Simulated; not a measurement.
# Au4Eu2Si4, a composed functional: a self-consistent calculation at fixed positions

Program: an electronic-structure code (development build), plane waves with its own PAW datasets. The cell is strained, with displaced atoms. It was generated, and needn't be a real material.

## Input

Lengths are in Å, energies in eV and positions fractional. Keys for the starting density, mixing and convergence are left out.

```yaml
crystal:
  lattice:
    - [-2.165522, 6.456506, 5.05165]
    - [4.279849, -0.025315, 0.010653]
    - [2.114893, 2.116982, -5.028004]
  atoms:
    - { symbol: Au, position: [0.374779, 0.263073, 0.858134] }
    - { symbol: Au, position: [0.868711, 0.22153, 0.397647] }
    - { symbol: Au, position: [0.131398, 0.767374, 0.623678] }
    - { symbol: Au, position: [0.643272, 0.803113, 0.136696] }
    - { symbol: Eu, position: [0.997714, 0.973441, 0.994357] }
    - { symbol: Eu, position: [0.4891, 0.019793, 0.513361] }
    - { symbol: Si, position: [0.185703, 0.405671, 0.417313] }
    - { symbol: Si, position: [0.713681, 0.396744, 0.954413] }
    - { symbol: Si, position: [0.299234, 0.607337, 0.085759] }
    - { symbol: Si, position: [0.791752, 0.594123, 0.542185] }
kpoints:
  mp_grid: { grid: [3, 5, 4], shift: [0.0, 0.5, 0.0] }
magnetization:
  spin_polarized: false
scf:
  occupations: { method: fermi_dirac }
  lower_state_search: standard
hamiltonian:
  pseudopotentials: { kind: paw }
  xc: { exchange: r2scan, correlation: pbe }
basis:
  ecutwfc: 500
```

## Result

- Free energy: -72751.5180 eV per cell, -7275.1518 eV per atom (its zero depends on the PAW datasets)
- Energy extrapolated to zero smearing: -72751.4140 eV per cell
- Valence electrons: 126
- k-points at the start of the run: 31
- Spin: not polarised

Electrons near each atom are the smooth valence density's integral over a sphere (radii in Å: Au 1.40, Eu 1.40, Si 1.40). The spheres may overlap, only waves up to 11 Å⁻¹ are summed, and the values aren't ionic charges.

| Atom | Electrons |
|---|---|
| Au 1 | 18.03 |
| Au 2 | 18.23 |
| Au 3 | 18.08 |
| Au 4 | 18.22 |
| Eu 5 | 14.69 |
| Eu 6 | 14.69 |
| Si 7 | 3.74 |
| Si 8 | 3.65 |
| Si 9 | 3.57 |
| Si 10 | 3.87 |

Long-wave Fourier components of the smooth valence density, as its integral over the cell times exp(-iG·r), in electrons:

| h k l | d, Å | Re | Im |
|---|---|---|---|
| 1 0 0 | 7.905 | 0.94 | 0.69 |
| 0 0 1 | 5.274 | -3.72 | 2.38 |
| 1 0 -1 | 5.039 | -35.2 | 2.02 |
| 2 0 0 | 3.952 | 11.5 | 2.19 |
| 0 1 0 | 3.946 | 24.5 | -0.05 |
| 1 0 1 | 3.937 | 21.7 | 0.20 |
| 1 -1 -1 | 3.932 | 12.5 | 0.24 |
| 1 -1 0 | 3.780 | 0.21 | -0.54 |
| 0 1 1 | 3.740 | 2.32 | 1.41 |
| 2 0 -1 | 3.656 | 2.78 | -6.14 |
| 2 -1 -1 | 3.336 | 2.33 | -5.92 |
| 1 1 0 | 3.325 | 0.59 | 8.49 |
| 2 -1 0 | 3.047 | -24.1 | -0.07 |
| 1 1 1 | 3.011 | -22.5 | 7.16 |

This state isn't known to be the ground state.
